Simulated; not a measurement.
# NaO3Fe2, r2SCAN: a self-consistent calculation at fixed positions

Program: an electronic-structure code (development build), plane waves with its own PAW datasets. The cell matches entry 1529899 of the Crystallography Open Database, at 1.047 times its volume per atom.

## Input

Lengths are in Å, energies in eV and positions fractional. Keys for the starting density, mixing and convergence are left out.

```yaml
crystal:
  lattice:
    - [3.09407349, 0.0, 0.0]
    - [-1.54703674, 2.67954685, 0.0]
    - [0.0, 0.0, 7.8981633]
  atoms:
    - { symbol: Na, position: [0.0, 0.0, 0.5] }
    - { symbol: O, position: [0.33333, 0.66667, 0.665] }
    - { symbol: O, position: [0.66667, 0.33333, 0.335] }
    - { symbol: O, position: [0.0, 0.0, 0.0] }
    - { symbol: Fe, position: [0.33333, 0.66667, 0.1647] }
    - { symbol: Fe, position: [0.66667, 0.33333, 0.8353] }
kpoints:
  mp_grid: { grid: [7, 7, 3], shift: [0.0, 0.0, 0.0] }
magnetization:
  spin_polarized: true
scf:
  occupations: { method: gaussian, width: 0.1507 }
hamiltonian:
  pseudopotentials: { kind: paw }
  xc: r2scan
basis:
  ecutwfc: 500
```

## Result

- Free energy: -12166.4288 eV per cell, -2027.7381 eV per atom (its zero depends on the PAW datasets)
- Energy extrapolated to zero smearing: -12166.4197 eV per cell
- Valence electrons: 59
- k-points at the start of the run: 74 (the crystal's symmetry wasn't imposed)
- Spin: collinear
- Total spin moment of the cell: about -9.0 μB

Electrons near each atom are the smooth valence density's integral over a sphere (radii in Å: Na 1.40, O 0.95, Fe 1.40). The spheres may overlap, only waves up to 11 Å⁻¹ are summed, and the values aren't ionic charges. The spin moments are the program's own, from other spheres that don't overlap.

| Atom | Electrons | Spin moment, μB |
|---|---|---|
| Na 1 | 8.84 | -0.01 |
| O 2 | 5.61 | -0.40 |
| O 3 | 5.61 | -0.40 |
| O 4 | 5.69 | -0.31 |
| Fe 5 | 15.09 | -3.77 |
| Fe 6 | 15.09 | -3.77 |

Long-wave Fourier components of the smooth valence density, as its integral over the cell times exp(-iG·r), in electrons:

| h k l | d, Å | Re | Im |
|---|---|---|---|
| 0 0 1 | 7.898 | 6.59 | 0.00 |
| 0 0 2 | 3.949 | -4.68 | 0.00 |
| 0 1 0 | 2.679 | -4.16 | 0.00 |
| 1 0 0 | 2.679 | -4.16 | 0.00 |
| 1 -1 0 | 2.679 | -4.16 | 0.00 |
| 0 0 3 | 2.633 | -14.8 | 0.00 |
| 0 1 1 | 2.538 | 3.77 | 0.00 |
| 0 1 -1 | 2.538 | -14.6 | 0.00 |
| 1 0 1 | 2.538 | -14.6 | 0.00 |
| 1 0 -1 | 2.538 | 3.77 | 0.00 |
| 1 -1 1 | 2.538 | 3.76 | 0.00 |
| 1 -1 -1 | 2.538 | -14.6 | 0.00 |
| 0 1 2 | 2.217 | 34.5 | 0.00 |
| 0 1 -2 | 2.217 | -3.96 | 0.00 |

This state isn't known to be the ground state.
